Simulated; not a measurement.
# Pd4Sb4Li4, PBEsol: a self-consistent calculation at fixed positions

Program: an electronic-structure code (development build), plane waves with its own PAW datasets. The cell is a known structure type with other elements put in, at an estimated volume. It was generated, and needn't be a real material.

## Input

Lengths are in Å, energies in eV and positions fractional. Keys for the starting density, mixing and convergence are left out.

```yaml
crystal:
  lattice:
    - [5.81027193, 0.0, 0.0]
    - [0.0, 5.81027193, 0.0]
    - [0.0, 0.0, 5.81027193]
  atoms:
    - { symbol: Pd, position: [0.99802, 0.99802, 0.99802] }
    - { symbol: Pd, position: [0.50198, 0.00198, 0.49802] }
    - { symbol: Pd, position: [0.49802, 0.50198, 0.00198] }
    - { symbol: Pd, position: [0.00198, 0.49802, 0.50198] }
    - { symbol: Sb, position: [0.62709, 0.62709, 0.62709] }
    - { symbol: Sb, position: [0.87291, 0.37291, 0.12709] }
    - { symbol: Sb, position: [0.12709, 0.87291, 0.37291] }
    - { symbol: Sb, position: [0.37291, 0.12709, 0.87291] }
    - { symbol: Li, position: [0.37278, 0.37278, 0.37278] }
    - { symbol: Li, position: [0.12722, 0.62722, 0.87278] }
    - { symbol: Li, position: [0.87278, 0.12722, 0.62722] }
    - { symbol: Li, position: [0.62722, 0.87278, 0.12722] }
kpoints:
  mp_grid: { grid: [3, 3, 3], shift: [0.5, 0.5, 0.5] }
magnetization:
  spin_polarized: false
scf:
  occupations: { method: fermi_dirac }
  lower_state_search: "off"
hamiltonian:
  pseudopotentials: { kind: paw }
  xc: pbesol
basis:
  ecutwfc: 420
```

## Result

- Free energy: -54069.5103 eV per cell, -4505.7925 eV per atom (its zero depends on the PAW datasets)
- Energy extrapolated to zero smearing: -54069.4493 eV per cell
- Valence electrons: 144
- k-points at the start of the run: 4
- Spin: not polarised

Electrons near each atom are the smooth valence density's integral over a sphere (radii in Å: Pd 1.40, Sb 1.40, Li 1.40). The spheres may overlap, only waves up to 11 Å⁻¹ are summed, and the values aren't ionic charges.

| Atom | Electrons |
|---|---|
| Pd 1 | 17.82 |
| Pd 2 | 17.82 |
| Pd 3 | 17.82 |
| Pd 4 | 17.82 |
| Sb 5 | 13.46 |
| Sb 6 | 13.46 |
| Sb 7 | 13.46 |
| Sb 8 | 13.46 |
| Li 9 | 3.23 |
| Li 10 | 3.23 |
| Li 11 | 3.23 |
| Li 12 | 3.23 |

Long-wave Fourier components of the smooth valence density, as its integral over the cell times exp(-iG·r), in electrons:

| h k l | d, Å | Re | Im |
|---|---|---|---|
| 0 1 1 | 4.109 | 0.00 | -16.8 |
| 0 1 -1 | 4.109 | 0.00 | -16.8 |
| 1 0 1 | 4.109 | 0.00 | -16.8 |
| 1 0 -1 | 4.109 | 0.00 | 16.8 |
| 1 1 0 | 4.109 | 0.00 | -16.8 |
| 1 -1 0 | 4.109 | 0.00 | -16.8 |
| 1 1 1 | 3.355 | 34.8 | -11.3 |
| 1 1 -1 | 3.355 | 34.8 | 11.3 |
| 1 -1 1 | 3.355 | 34.8 | 11.3 |
| 1 -1 -1 | 3.355 | 34.8 | -11.3 |
| 0 0 2 | 2.905 | 44.4 | 0.00 |
| 0 2 0 | 2.905 | 44.4 | 0.00 |
| 2 0 0 | 2.905 | 44.4 | 0.00 |
| 0 1 2 | 2.598 | 0.00 | 17.8 |

This state isn't known to be the ground state.
